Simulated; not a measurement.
# SmBi3, PBE +U: a self-consistent calculation at fixed positions

Program: an electronic-structure code (development build), plane waves with its own PAW datasets. The cell is a known structure type with other elements put in, then strained and with its atoms displaced. It was generated, and needn't be a real material.

## Input

Lengths are in Å, energies in eV and positions fractional. Keys for the starting density, mixing and convergence are left out.

```yaml
crystal:
  lattice:
    - [4.822378, -0.016387, -0.020639]
    - [-0.016387, 5.006936, 0.05867]
    - [-0.020639, 0.05867, 4.879196]
  atoms:
    - { symbol: Sm, position: [0.061835, 0.010188, 0.009434], spin: 5.0 }
    - { symbol: Bi, position: [0.018844, 0.574813, 0.53682] }
    - { symbol: Bi, position: [0.471184, 0.037864, 0.393313] }
    - { symbol: Bi, position: [0.527245, 0.508123, 0.069919] }
kpoints:
  mp_grid: { grid: [4, 4, 4], shift: [0.0, 0.5, 0.0] }
magnetization:
  spin_polarized: true
scf:
  occupations: { method: fermi_dirac }
hamiltonian:
  pseudopotentials: { kind: paw }
  xc: pbe
  hubbard:
    projectors: all-electron-ortho-atomic
    sites: [{ species: Sm, l: f, u_eff: 6.87 }]
basis:
  ecutwfc: 420
```

## Result

- Free energy: -45433.3872 eV per cell, -11358.3468 eV per atom (its zero depends on the PAW datasets)
- Energy extrapolated to zero smearing: -45433.3429 eV per cell
- Valence electrons: 61
- k-points at the start of the run: 32
- Spin: collinear
- Total spin moment of the cell: about 6.1 μB

Electrons near each atom are the smooth valence density's integral over a sphere (radii in Å: Sm 1.40, Bi 1.40). The spheres may overlap, only waves up to 11 Å⁻¹ are summed, and the values aren't ionic charges. The spin moments are the program's own, from other spheres that don't overlap.

| Atom | Electrons | Spin moment, μB |
|---|---|---|
| Sm 1 | 13.98 | 5.80 |
| Bi 2 | 12.86 | 0.00 |
| Bi 3 | 13.04 | 0.00 |
| Bi 4 | 12.93 | 0.00 |

Eigenvalues of the Hubbard occupation matrices (spin up; spin down):

- Sm 1 4f: 0.00 0.97 0.99 0.99 0.99 0.99 0.99; 0.00 0.00 0.00 0.00 0.00 0.00 0.00

Long-wave Fourier components of the smooth valence density, as its integral over the cell times exp(-iG·r), in electrons:

| h k l | d, Å | Re | Im |
|---|---|---|---|
| 0 1 0 | 5.006 | 1.79 | 2.33 |
| 0 0 1 | 4.878 | 2.49 | -10.1 |
| 1 0 0 | 4.822 | 0.21 | -6.10 |
| 0 1 1 | 3.536 | 0.51 | -6.73 |
| 1 -1 0 | 3.484 | 1.62 | -11.2 |
| 1 1 0 | 3.462 | 1.17 | -0.81 |
| 0 1 -1 | 3.453 | 4.74 | 1.61 |
| 1 0 -1 | 3.444 | -0.29 | -10.9 |
| 1 0 1 | 3.415 | -1.05 | 10.6 |
| 1 -1 -1 | 2.866 | 28.8 | 2.36 |
| 1 1 1 | 2.837 | 24.1 | -9.79 |
| 1 1 -1 | 2.809 | 27.2 | -9.06 |
| 1 -1 1 | 2.805 | 24.4 | 0.35 |
| 0 2 0 | 2.503 | 22.9 | -9.54 |

This state isn't known to be the ground state. An open f shell has many self-consistent states, and a run often ends in a higher one.
